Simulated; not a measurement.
# Au4Er2Si4, a composed functional: a self-consistent calculation at fixed positions

Program: an electronic-structure code (development build), plane waves with its own PAW datasets. The cell is disordered. It was generated, and needn't be a real material.

## Input

Lengths are in Å, energies in eV and positions fractional. Keys for the starting density, mixing and convergence are left out.

```yaml
crystal:
  lattice:
    - [4.806782, -0.355853, -0.154115]
    - [-0.907062, 5.945281, -0.435541]
    - [-0.873354, 0.090885, 6.663492]
  atoms:
    - { symbol: Au, position: [0.901639, 0.638246, 0.38118] }
    - { symbol: Au, position: [0.805939, 0.836789, 0.699508] }
    - { symbol: Au, position: [0.36074, 0.96028, 0.49851] }
    - { symbol: Au, position: [0.826352, 0.276106, 0.702995] }
    - { symbol: Er, position: [0.215719, 0.516024, 0.071921] }
    - { symbol: Er, position: [0.383921, 0.040616, 0.935437] }
    - { symbol: Si, position: [0.557299, 0.27644, 0.314329] }
    - { symbol: Si, position: [0.267482, 0.605613, 0.674733] }
    - { symbol: Si, position: [0.772491, 0.766432, 0.04845] }
    - { symbol: Si, position: [0.118125, 0.301299, 0.42729] }
kpoints:
  mp_grid: { grid: [4, 3, 3], shift: [0.0, 0.5, 0.0] }
magnetization:
  spin_polarized: false
scf:
  occupations: { method: fermi_dirac }
  lower_state_search: "off"
hamiltonian:
  pseudopotentials: { kind: paw }
  xc: { exchange: { rpw86: 0.69, pbe: 0.31 }, correlation: pbe }
basis:
  ecutwfc: 420
```

## Result

- Free energy: -79656.6743 eV per cell, -7965.6674 eV per atom (its zero depends on the PAW datasets)
- Energy extrapolated to zero smearing: -79656.1475 eV per cell
- Valence electrons: 136
- k-points at the start of the run: 19
- Spin: not polarised

Electrons near each atom are the smooth valence density's integral over a sphere (radii in Å: Au 1.40, Er 1.40, Si 1.40). The spheres may overlap, only waves up to 11 Å⁻¹ are summed, and the values aren't ionic charges.

| Atom | Electrons |
|---|---|
| Au 1 | 18.31 |
| Au 2 | 18.15 |
| Au 3 | 18.18 |
| Au 4 | 18.05 |
| Er 5 | 20.22 |
| Er 6 | 20.13 |
| Si 7 | 3.71 |
| Si 8 | 3.69 |
| Si 9 | 3.48 |
| Si 10 | 3.71 |

Long-wave Fourier components of the smooth valence density, as its integral over the cell times exp(-iG·r), in electrons:

| h k l | d, Å | Re | Im |
|---|---|---|---|
| 0 0 1 | 6.612 | -6.18 | 17.5 |
| 0 1 0 | 5.864 | 7.33 | 10.7 |
| 1 0 0 | 4.631 | 4.94 | -5.25 |
| 0 1 -1 | 4.566 | -16.3 | -35.2 |
| 0 1 1 | 4.228 | 1.31 | 14.6 |
| 1 0 -1 | 4.150 | 8.44 | -22.3 |
| 1 -1 0 | 4.125 | -26.0 | -12.0 |
| 1 -1 -1 | 3.671 | 5.84 | 17.4 |
| 1 0 1 | 3.515 | -29.3 | -26.1 |
| 1 -1 1 | 3.350 | -5.44 | 13.7 |
| 0 0 2 | 3.306 | 13.1 | -2.40 |
| 1 1 0 | 3.285 | -31.7 | 4.25 |
| 1 1 -1 | 3.161 | -10.4 | 8.27 |
| 0 1 -2 | 2.980 | 11.6 | -7.72 |

This state isn't known to be the ground state.
